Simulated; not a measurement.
# Ni2Si2Gd, r2SCAN: a self-consistent calculation at fixed positions

Program: an electronic-structure code (development build), plane waves with its own PAW datasets. The cell is a known structure type with other elements put in, then strained and with its atoms displaced. It was generated, and needn't be a real material.

## Input

Lengths are in Å, energies in eV and positions fractional. Keys for the starting density, mixing and convergence are left out.

```yaml
crystal:
  lattice:
    - [0.025222, 3.799776, -0.175543]
    - [3.843152, 0.025222, -0.081848]
    - [2.038459, 2.136135, -5.064709]
  atoms:
    - { symbol: Ni, position: [0.765455, 0.240316, 0.495175] }
    - { symbol: Ni, position: [0.244862, 0.740171, 0.510915] }
    - { symbol: Si, position: [0.397173, 0.363242, 0.240824] }
    - { symbol: Si, position: [0.618906, 0.637789, 0.722295] }
    - { symbol: Gd, position: [0.013344, 0.997417, 0.997818] }
kpoints:
  mp_grid: { grid: [5, 5, 4], shift: [0.5, 0.0, 0.5] }
magnetization:
  spin_polarized: false
scf:
  occupations: { method: cold, width: 0.0421 }
hamiltonian:
  pseudopotentials: { kind: paw }
  xc: r2scan
basis:
  ecutwfc: 500
```

## Result

- Free energy: -22310.2516 eV per cell, -4462.0503 eV per atom (its zero depends on the PAW datasets)
- Energy extrapolated to zero smearing: -22310.2517 eV per cell
- Valence electrons: 62
- k-points at the start of the run: 50
- Spin: not polarised

Electrons near each atom are the smooth valence density's integral over a sphere (radii in Å: Ni 1.38, Si 1.40, Gd 1.40). The spheres may overlap, only waves up to 11 Å⁻¹ are summed, and the values aren't ionic charges.

| Atom | Electrons |
|---|---|
| Ni 1 | 18.27 |
| Ni 2 | 18.28 |
| Si 3 | 3.82 |
| Si 4 | 4.13 |
| Gd 5 | 15.99 |

Long-wave Fourier components of the smooth valence density, as its integral over the cell times exp(-iG·r), in electrons:

| h k l | d, Å | Re | Im |
|---|---|---|---|
| 0 0 1 | 4.917 | -18.2 | 0.79 |
| 1 0 1 | 3.648 | 9.71 | -0.98 |
| 0 1 1 | 3.629 | 8.26 | 0.02 |
| 0 1 0 | 3.528 | 9.84 | 0.20 |
| 1 0 0 | 3.432 | 11.2 | -0.93 |
| 1 1 1 | 2.711 | -14.8 | -0.66 |
| 1 -1 0 | 2.683 | -14.7 | 1.41 |
| 1 0 2 | 2.598 | 9.45 | -0.25 |
| 0 1 2 | 2.546 | 12.3 | 0.65 |
| 1 1 2 | 2.475 | 33.0 | -0.61 |
| 0 0 2 | 2.459 | 31.8 | -0.98 |
| 0 1 -1 | 2.444 | 10.6 | 0.03 |
| 1 -1 1 | 2.391 | 31.9 | -3.44 |
| 1 0 -1 | 2.374 | 6.07 | -0.86 |

This state isn't known to be the ground state.
